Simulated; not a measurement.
# SrNiCl6, r2SCAN with spin-orbit coupling: a self-consistent calculation at fixed positions

Program: an electronic-structure code (development build), plane waves with its own PAW datasets. The cell is a known structure type with other elements put in, at an estimated volume. It was generated, and needn't be a real material.

## Input

Lengths are in Å, energies in eV and positions fractional. Keys for the starting density, mixing and convergence are left out.

```yaml
crystal:
  lattice:
    - [4.321329, 2.494923, 2.710659]
    - [-4.321329, 2.494923, 2.710659]
    - [0.0, -4.989846, 2.710659]
  atoms:
    - { symbol: Sr, position: [0.5, 0.5, 0.5] }
    - { symbol: Ni, position: [0.0, 0.0, 0.0], spin: 2, spin_axis: [0.0, -0.87871, 0.47735] }
    - { symbol: Cl, position: [0.276, 0.916, 0.276] }
    - { symbol: Cl, position: [0.276, 0.276, 0.916] }
    - { symbol: Cl, position: [0.916, 0.276, 0.276] }
    - { symbol: Cl, position: [0.724, 0.084, 0.724] }
    - { symbol: Cl, position: [0.084, 0.724, 0.724] }
    - { symbol: Cl, position: [0.724, 0.724, 0.084] }
kpoints:
  mp_grid: { grid: [3, 3, 3], shift: [0.0, 0.0, 0.0] }
magnetization:
  noncollinear: true
  spin_orbit: true
scf:
  occupations: { method: fermi_dirac }
hamiltonian:
  pseudopotentials: { kind: paw_fr }
  xc: r2scan
basis:
  ecutwfc: 500
```

## Result

- Free energy: -15903.8846 eV per cell, -1987.9856 eV per atom (its zero depends on the PAW datasets)
- Energy extrapolated to zero smearing: -15903.8509 eV per cell
- Valence electrons: 70
- k-points at the start of the run: 10
- Spin: spinor wavefunctions
- Total spin moment of the cell: about (0.0, -0.1, 0.0) μB

Electrons near each atom are the smooth valence density's integral over a sphere (radii in Å: Sr 1.40, Ni 1.38, Cl 1.28). The spheres may overlap, only waves up to 11 Å⁻¹ are summed, and the values aren't ionic charges. The spin moments are the program's own, under a smooth weight round each atom that overlaps its neighbours', so an atom can show some of a neighbour's spin and they needn't add up to the total.

| Atom | Electrons | Spin moment (x, y, z), μB |
|---|---|---|
| Sr 1 | 7.86 | 0.00, 0.00, 0.00 |
| Ni 2 | 18.16 | 0.00, -0.07, 0.04 |
| Cl 3 | 6.23 | 0.00, 0.00, 0.00 |
| Cl 4 | 6.23 | 0.00, 0.00, 0.00 |
| Cl 5 | 6.23 | 0.00, 0.00, 0.00 |
| Cl 6 | 6.23 | 0.00, 0.00, 0.00 |
| Cl 7 | 6.23 | 0.00, 0.00, 0.00 |
| Cl 8 | 6.23 | 0.00, 0.00, 0.00 |

Long-wave Fourier components of the smooth valence density, as its integral over the cell times exp(-iG·r), in electrons:

| h k l | d, Å | Re | Im |
|---|---|---|---|
| 0 0 1 | 5.507 | 15.1 | 0.00 |
| 0 1 0 | 5.507 | 15.1 | 0.00 |
| 1 0 0 | 5.507 | 15.1 | 0.00 |
| 0 1 -1 | 4.321 | 18.8 | 0.00 |
| 1 0 -1 | 4.321 | 18.8 | 0.00 |
| 1 -1 0 | 4.321 | 18.8 | 0.00 |
| 1 1 0 | 3.573 | 17.7 | 0.00 |
| 0 1 1 | 3.573 | 17.7 | 0.00 |
| 1 0 1 | 3.573 | 17.7 | 0.00 |
| 1 1 -1 | 3.400 | 17.5 | 0.00 |
| 1 -1 1 | 3.400 | 17.5 | 0.00 |
| 1 -1 -1 | 3.400 | 17.5 | 0.00 |
| 0 0 2 | 2.754 | 8.38 | 0.00 |
| 0 2 0 | 2.754 | 8.38 | 0.00 |

This state isn't known to be the ground state.
